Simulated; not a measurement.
# Sr12S11, PBE: a self-consistent calculation at fixed positions

Program: an electronic-structure code (development build), plane waves with its own PAW datasets. The cell is a crystal's, with a point defect. It was generated, and needn't be a real material.

## Input

Lengths are in Å, energies in eV and positions fractional. Keys for the starting density, mixing and convergence are left out.

```yaml
crystal:
  lattice:
    - [0.0, 6.08492973, 6.08492973]
    - [6.08492973, 0.0, 6.08492973]
    - [9.1273946, 9.1273946, 0.0]
  atoms:
    - { symbol: Sr, position: [0.0, 0.0, 0.0] }
    - { symbol: Sr, position: [0.0, 0.0, 0.333333333] }
    - { symbol: Sr, position: [0.000926087, 0.000926087, 0.666049276], spin: 0.1667 }
    - { symbol: Sr, position: [0.000926087, 0.499073913, 0.000617391], spin: 0.1667 }
    - { symbol: Sr, position: [0.0, 0.5, 0.333333333] }
    - { symbol: Sr, position: [0.000926087, 0.499073913, 0.666049276], spin: 0.1667 }
    - { symbol: Sr, position: [0.499073913, 0.000926087, 0.000617391], spin: 0.1667 }
    - { symbol: Sr, position: [0.5, 0.0, 0.333333333] }
    - { symbol: Sr, position: [0.499073913, 0.000926087, 0.666049276], spin: 0.1667 }
    - { symbol: Sr, position: [0.499073913, 0.499073913, 0.000617391], spin: 0.1667 }
    - { symbol: Sr, position: [0.5, 0.5, 0.333333333] }
    - { symbol: Sr, position: [0.5, 0.5, 0.666666667] }
    - { symbol: S, position: [0.25, 0.25, 0.166666667] }
    - { symbol: S, position: [0.25, 0.25, 0.5] }
    - { symbol: S, position: [0.25, 0.25, 0.833333333] }
    - { symbol: S, position: [0.25, 0.75, 0.166666667] }
    - { symbol: S, position: [0.25, 0.75, 0.5] }
    - { symbol: S, position: [0.25, 0.75, 0.833333333] }
    - { symbol: S, position: [0.75, 0.25, 0.166666667] }
    - { symbol: S, position: [0.75, 0.25, 0.5] }
    - { symbol: S, position: [0.75, 0.25, 0.833333333] }
    - { symbol: S, position: [0.75, 0.75, 0.166666667] }
    - { symbol: S, position: [0.75, 0.75, 0.5] }
kpoints:
  mp_grid: { grid: [3, 3, 2], shift: [0.5, 0.5, 0.5] }
magnetization:
  spin_polarized: true
scf:
  occupations: { method: fermi_dirac }
hamiltonian:
  pseudopotentials: { kind: paw }
  xc: pbe
basis:
  ecutwfc: 420
total_charge: 1
```

## Result

- Free energy: -52507.9665 eV per cell, -2282.9551 eV per atom (its zero depends on the PAW datasets)
- Energy extrapolated to zero smearing: -52507.9623 eV per cell
- Valence electrons: 185
- k-points at the start of the run: 6
- Spin: collinear
- Total spin moment of the cell: about 1.0 μB

Electrons near each atom are the smooth valence density's integral over a sphere (radii in Å: Sr 1.40, S 1.32). The spheres may overlap, only waves up to 11 Å⁻¹ are summed, and the values aren't ionic charges. The spin moments are the program's own, from other spheres that don't overlap.

| Atom | Electrons | Spin moment, μB |
|---|---|---|
| Sr 1 | 8.01 | 0.00 |
| Sr 2 | 8.01 | 0.00 |
| Sr 3 | 8.00 | 0.02 |
| Sr 4 | 8.00 | 0.02 |
| Sr 5 | 8.01 | 0.00 |
| Sr 6 | 8.00 | 0.02 |
| Sr 7 | 8.00 | 0.02 |
| Sr 8 | 8.01 | 0.00 |
| Sr 9 | 8.00 | 0.02 |
| Sr 10 | 8.00 | 0.02 |
| Sr 11 | 8.01 | 0.00 |
| Sr 12 | 8.01 | 0.00 |
| S 13 | 5.33 | 0.01 |
| S 14 | 5.33 | 0.01 |
| S 15 | 5.33 | 0.01 |
| S 16 | 5.33 | 0.01 |
| S 17 | 5.33 | 0.01 |
| S 18 | 5.33 | 0.01 |
| S 19 | 5.33 | 0.01 |
| S 20 | 5.33 | 0.01 |
| S 21 | 5.33 | 0.01 |
| S 22 | 5.33 | 0.01 |
| S 23 | 5.33 | 0.01 |

Long-wave Fourier components of the smooth valence density, as its integral over the cell times exp(-iG·r), in electrons:

| h k l | d, Å | Re | Im |
|---|---|---|---|
| 0 0 1 | 10.539 | -3.01 | -5.21 |
| 1 1 1 | 7.452 | 2.86 | 4.96 |
| 0 1 1 | 7.026 | 4.81 | -2.78 |
| 1 0 1 | 7.026 | 4.81 | -2.78 |
| 0 1 0 | 7.026 | 0.00 | -5.71 |
| 1 0 0 | 7.026 | 0.00 | -5.71 |
| 1 1 2 | 6.085 | -2.72 | 4.71 |
| 1 1 0 | 6.085 | 5.24 | 0.00 |
| 0 0 2 | 5.270 | 2.61 | -4.52 |
| 0 1 2 | 5.112 | 4.13 | 2.39 |
| 1 0 2 | 5.112 | 4.13 | 2.39 |
| 0 1 -1 | 5.112 | -4.25 | -2.46 |
| 1 0 -1 | 5.112 | -4.25 | -2.46 |
| 1 1 3 | 4.303 | -4.19 | 0.00 |

This state isn't known to be the ground state.
